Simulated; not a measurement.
# K2Al2Si2O8, a composed functional: a self-consistent calculation at fixed positions

Program: an electronic-structure code (development build), plane waves with its own PAW datasets. The cell is strained, with displaced atoms. It was generated, and needn't be a real material.

## Input

Lengths are in Å, energies in eV and positions fractional. Keys for the starting density, mixing and convergence are left out.

```yaml
crystal:
  lattice:
    - [5.231287, -0.07322, 0.001711]
    - [-2.679054, 4.68083, -0.013994]
    - [0.002882, -0.025553, 8.340455]
  atoms:
    - { symbol: K, position: [0.983018, 0.973787, 0.253955] }
    - { symbol: K, position: [0.000437, 0.01376, 0.737292] }
    - { symbol: Al, position: [0.304793, 0.659689, 0.055898] }
    - { symbol: Al, position: [0.656748, 0.301898, 0.549192] }
    - { symbol: Si, position: [0.326546, 0.645029, 0.416921] }
    - { symbol: Si, position: [0.679, 0.313032, 0.951225] }
    - { symbol: O, position: [0.408176, 0.017431, 0.471004] }
    - { symbol: O, position: [0.365864, 0.340874, 0.994219] }
    - { symbol: O, position: [0.030153, 0.418986, 0.473074] }
    - { symbol: O, position: [0.625073, 0.044308, 0.996334] }
    - { symbol: O, position: [0.605162, 0.633034, 0.488244] }
    - { symbol: O, position: [0.011102, 0.605663, 0.001781] }
    - { symbol: O, position: [0.303932, 0.693135, 0.260611] }
    - { symbol: O, position: [0.662933, 0.301546, 0.728328] }
kpoints:
  mp_grid: { grid: [4, 4, 2], shift: [0.5, 0.5, 0.5] }
magnetization:
  spin_polarized: false
scf:
  occupations: { method: fermi_dirac }
  lower_state_search: "off"
hamiltonian:
  pseudopotentials: { kind: paw }
  xc:
    exchange: { pbe: { weight: 1.0, kappa: 0.92, mu: 0.2118 } }
    correlation: pbe
basis:
  ecutwfc: 420
```

## Result

- Free energy: -9965.9143 eV per cell, -711.8510 eV per atom (its zero depends on the PAW datasets)
- Energy extrapolated to zero smearing: -9965.9143 eV per cell
- Valence electrons: 80
- k-points at the start of the run: 16
- Spin: not polarised

Electrons near each atom are the smooth valence density's integral over a sphere (radii in Å: K 1.40, Al 1.40, Si 1.40, O 0.95). The spheres may overlap, only waves up to 11 Å⁻¹ are summed, and the values aren't ionic charges.

| Atom | Electrons |
|---|---|
| K 1 | 7.86 |
| K 2 | 7.83 |
| Al 3 | 4.90 |
| Al 4 | 5.75 |
| Si 5 | 9.01 |
| Si 6 | 7.11 |
| O 7 | 5.89 |
| O 8 | 5.73 |
| O 9 | 6.00 |
| O 10 | 6.05 |
| O 11 | 5.84 |
| O 12 | 6.00 |
| O 13 | 6.19 |
| O 14 | 5.92 |

Long-wave Fourier components of the smooth valence density, as the integral over the cell of the density times exp(-iG·r), in electrons:

| h k l | d, Å | Re | Im |
|---|---|---|---|
| 0 0 1 | 8.340 | -1.84 | -2.98 |
| 0 1 0 | 4.643 | 1.59 | -1.99 |
| 1 -1 0 | 4.612 | -5.11 | -0.50 |
| 1 0 0 | 4.504 | 0.12 | -1.20 |
| 0 0 2 | 4.170 | 12.2 | 4.78 |
| 0 1 -1 | 4.067 | -12.6 | -4.81 |
| 0 1 1 | 4.046 | 14.1 | -3.25 |
| 1 -1 1 | 4.042 | 6.95 | -1.06 |
| 1 -1 -1 | 4.030 | -9.45 | -4.77 |
| 1 0 -1 | 3.967 | 12.5 | 1.65 |
| 1 0 1 | 3.959 | -9.36 | -0.15 |
| 0 1 -2 | 3.112 | -11.2 | -1.58 |
| 1 -1 2 | 3.098 | -12.5 | -2.18 |
| 0 1 2 | 3.093 | -13.6 | -3.39 |

This state isn't known to be the ground state.
